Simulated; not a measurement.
# MgSnNi2, a composed functional: a self-consistent calculation at fixed positions

Program: an electronic-structure code (development build), plane waves with its own PAW datasets. The cell matches entry 1522736 of the Crystallography Open Database, at 1.020 times its volume per atom.

## Input

Lengths are in Å, energies in eV and positions fractional. Keys for the starting density, mixing and convergence are left out.

```yaml
crystal:
  lattice:
    - [0.0, 3.06874, 3.06874]
    - [3.06874, 0.0, 3.06874]
    - [3.06874, 3.06874, 0.0]
  atoms:
    - { symbol: Mg, position: [0.5, 0.5, 0.5] }
    - { symbol: Sn, position: [0.0, 0.0, 0.0] }
    - { symbol: Ni, position: [0.25, 0.25, 0.25] }
    - { symbol: Ni, position: [0.75, 0.75, 0.75] }
kpoints:
  mp_grid: { grid: [3, 3, 3], shift: [0, 0, 0] }
magnetization:
  spin_polarized: false
scf:
  occupations: { method: fermi_dirac }
hamiltonian:
  pseudopotentials: { kind: paw }
  xc: { exchange: pbesol, correlation: pbesol, exx: { coeff: 0.38 } }
basis:
  ecutwfc: 420
```

## Result

The hybrid ran on the mesh above. Its free energy and density were then corrected to a 5×5×5 mesh, by adding the change that a PBEsol run showed between the two meshes.

- Free energy: -19540.7496 eV per cell, -4885.1874 eV per atom (its zero depends on the PAW datasets)
- Valence electrons: 60
- k-points at the start of the run: 4
- Spin: not polarised

Electrons near each atom are the smooth valence density's integral over a sphere (radii in Å: Mg 1.40, Sn 1.40, Ni 1.38). The spheres may overlap, only waves up to 11 Å⁻¹ are summed, and the values aren't ionic charges.

| Atom | Electrons |
|---|---|
| Mg 1 | 9.27 |
| Sn 2 | 12.47 |
| Ni 3 | 17.75 |
| Ni 4 | 17.75 |

Long-wave Fourier components of the smooth valence density, as its integral over the cell times exp(-iG·r), in electrons:

| h k l | d, Å | Re | Im |
|---|---|---|---|
| 0 0 1 | 3.543 | 1.65 | 0.00 |
| 0 1 0 | 3.543 | 1.65 | 0.00 |
| 1 0 0 | 3.543 | 1.65 | 0.00 |
| 1 1 1 | 3.543 | 1.65 | 0.00 |
| 0 1 1 | 3.069 | -12.3 | 0.00 |
| 1 0 1 | 3.069 | -12.3 | 0.00 |
| 1 1 0 | 3.069 | -12.3 | 0.00 |
| 0 1 -1 | 2.170 | 34.4 | 0.00 |
| 1 0 -1 | 2.170 | 34.4 | 0.00 |
| 1 1 2 | 2.170 | 34.4 | 0.00 |
| 1 -1 0 | 2.170 | 34.4 | 0.00 |
| 1 2 1 | 2.170 | 34.4 | 0.00 |
| 2 1 1 | 2.170 | 34.4 | 0.00 |
| 0 1 2 | 1.851 | -0.79 | 0.00 |

This state isn't known to be the ground state.
